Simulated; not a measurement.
# Tl4Sr2, LDA: a self-consistent calculation at fixed positions

Program: an electronic-structure code (development build), plane waves with its own PAW datasets. The cell matches entry 1527561 of the Crystallography Open Database, at 1.025 times its volume per atom.

## Input

Lengths are in Å, energies in eV and positions fractional. Keys for the starting density, mixing and convergence are left out.

```yaml
crystal:
  lattice:
    - [5.11531742, 0.0, 0.0]
    - [-2.55765871, 4.42999191, 0.0]
    - [0.0, 0.0, 8.28391077]
  atoms:
    - { symbol: Tl, position: [0.3333, 0.6667, 0.452] }
    - { symbol: Tl, position: [0.6666, 0.3333, 0.952] }
    - { symbol: Tl, position: [0.3333, 0.6667, 0.048] }
    - { symbol: Tl, position: [0.6667, 0.3334, 0.548] }
    - { symbol: Sr, position: [0.0, 0.0, 0.25] }
    - { symbol: Sr, position: [0.0, 0.0, 0.75] }
kpoints:
  mp_grid: { grid: [4, 4, 2], shift: [0.0, 0.0, 0.5] }
magnetization:
  spin_polarized: false
scf:
  occupations: { method: gaussian, width: 0.067 }
  lower_state_search: "off"
hamiltonian:
  pseudopotentials: { kind: paw }
  xc: lda
basis:
  ecutwfc: 420
```

## Result

- Free energy: -51477.5067 eV per cell, -8579.5845 eV per atom (its zero depends on the PAW datasets)
- Energy extrapolated to zero smearing: -51477.5023 eV per cell
- Valence electrons: 72
- k-points at the start of the run: 10
- Spin: not polarised

Electrons near each atom are the smooth valence density's integral over a sphere (radii in Å: Tl 1.40, Sr 1.40). The spheres may overlap, only waves up to 11 Å⁻¹ are summed, and the values aren't ionic charges.

| Atom | Electrons |
|---|---|
| Tl 1 | 11.36 |
| Tl 2 | 11.36 |
| Tl 3 | 11.36 |
| Tl 4 | 11.36 |
| Sr 5 | 8.02 |
| Sr 6 | 8.02 |

Long-wave Fourier components of the smooth valence density, as its integral over the cell times exp(-iG·r), in electrons:

| h k l | d, Å | Re | Im |
|---|---|---|---|
| 1 -1 0 | 4.430 | -5.95 | -0.01 |
| 0 1 0 | 4.430 | -5.95 | 0.00 |
| 1 0 0 | 4.430 | -5.95 | 0.00 |
| 0 0 2 | 4.142 | 17.5 | 0.00 |
| 1 -1 1 | 3.906 | 9.08 | 0.00 |
| 1 -1 -1 | 3.906 | -9.08 | 0.00 |
| 1 0 1 | 3.906 | -9.09 | 0.00 |
| 1 0 -1 | 3.906 | 9.07 | 0.00 |
| 0 1 1 | 3.906 | 9.09 | 0.00 |
| 0 1 -1 | 3.906 | -9.07 | 0.00 |
| 1 -1 2 | 3.026 | -20.7 | 0.00 |
| 1 -1 -2 | 3.026 | -20.7 | 0.00 |
| 0 1 2 | 3.026 | -20.7 | 0.00 |
| 0 1 -2 | 3.026 | -20.7 | 0.00 |

This state isn't known to be the ground state.
